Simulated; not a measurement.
# SnCs2Cl6, a composed functional: a self-consistent calculation at fixed positions

Program: an electronic-structure code (development build), plane waves with its own PAW datasets. The cell is strained, with displaced atoms. It was generated, and needn't be a real material.

## Input

Lengths are in Å, energies in eV and positions fractional. Keys for the starting density, mixing and convergence are left out.

```yaml
crystal:
  lattice:
    - [0.012633, 5.212616, 5.285726]
    - [5.26387, -0.002345, 5.300703]
    - [5.24179, 5.205514, 0.019735]
  atoms:
    - { symbol: Sn, position: [0.012099, 0.980825, 0.997545] }
    - { symbol: Cs, position: [0.234501, 0.236942, 0.255763] }
    - { symbol: Cs, position: [0.738911, 0.750925, 0.765476] }
    - { symbol: Cl, position: [0.752806, 0.202535, 0.25327] }
    - { symbol: Cl, position: [0.214118, 0.776175, 0.253119] }
    - { symbol: Cl, position: [0.209354, 0.798205, 0.764548] }
    - { symbol: Cl, position: [0.749104, 0.229997, 0.776887] }
    - { symbol: Cl, position: [0.220318, 0.231233, 0.766586] }
    - { symbol: Cl, position: [0.750691, 0.800388, 0.196923] }
kpoints:
  mp_grid: { grid: [2, 2, 2], shift: [0, 0, 0] }
magnetization:
  spin_polarized: false
scf:
  occupations: { method: fermi_dirac, width: 0.0233 }
hamiltonian:
  pseudopotentials: { kind: paw }
  xc:
    exchange: hjs_pbesol
    correlation: pbesol
    exx: { coeff: 0.219, omega: 0.267 }
basis:
  ecutwfc: 420
```

## Result

The hybrid ran on the mesh above. Its free energy and density were then corrected to a 3×3×3 mesh, by adding the change that a PBEsol run showed between the two meshes.

- Free energy: -23601.7380 eV per cell, -2622.4153 eV per atom (its zero depends on the PAW datasets)
- Valence electrons: 74
- k-points at the start of the run: 8
- Spin: not polarised

Electrons near each atom are the smooth valence density's integral over a sphere (radii in Å: Sn 1.40, Cs 1.40, Cl 1.28). The spheres may overlap, only waves up to 11 Å⁻¹ are summed, and the values aren't ionic charges.

| Atom | Electrons |
|---|---|
| Sn 1 | 12.48 |
| Cs 2 | 6.68 |
| Cs 3 | 6.68 |
| Cl 4 | 6.22 |
| Cl 5 | 6.24 |
| Cl 6 | 6.35 |
| Cl 7 | 6.23 |
| Cl 8 | 6.23 |
| Cl 9 | 6.27 |

Long-wave Fourier components of the smooth valence density, as the integral over the cell of the density times exp(-iG·r), in electrons:

| h k l | d, Å | Re | Im |
|---|---|---|---|
| 0 1 0 | 6.073 | 20.1 | 0.95 |
| 1 1 1 | 6.069 | 14.5 | 0.88 |
| 1 0 0 | 6.050 | 15.9 | -0.23 |
| 0 0 1 | 6.039 | 16.0 | 0.32 |
| 1 1 0 | 5.283 | 10.8 | 1.52 |
| 0 1 1 | 5.246 | 11.0 | 1.37 |
| 1 0 1 | 5.210 | 10.1 | 1.86 |
| 1 2 1 | 3.735 | 10.1 | 1.80 |
| 2 1 1 | 3.711 | 8.93 | -0.18 |
| 1 0 -1 | 3.711 | 9.17 | 0.92 |
| 0 1 -1 | 3.708 | 9.64 | 3.42 |
| 1 -1 0 | 3.700 | 9.67 | -1.93 |
| 1 1 2 | 3.694 | 8.66 | 3.34 |
| 2 2 1 | 3.186 | 8.99 | 1.23 |

This state isn't known to be the ground state.
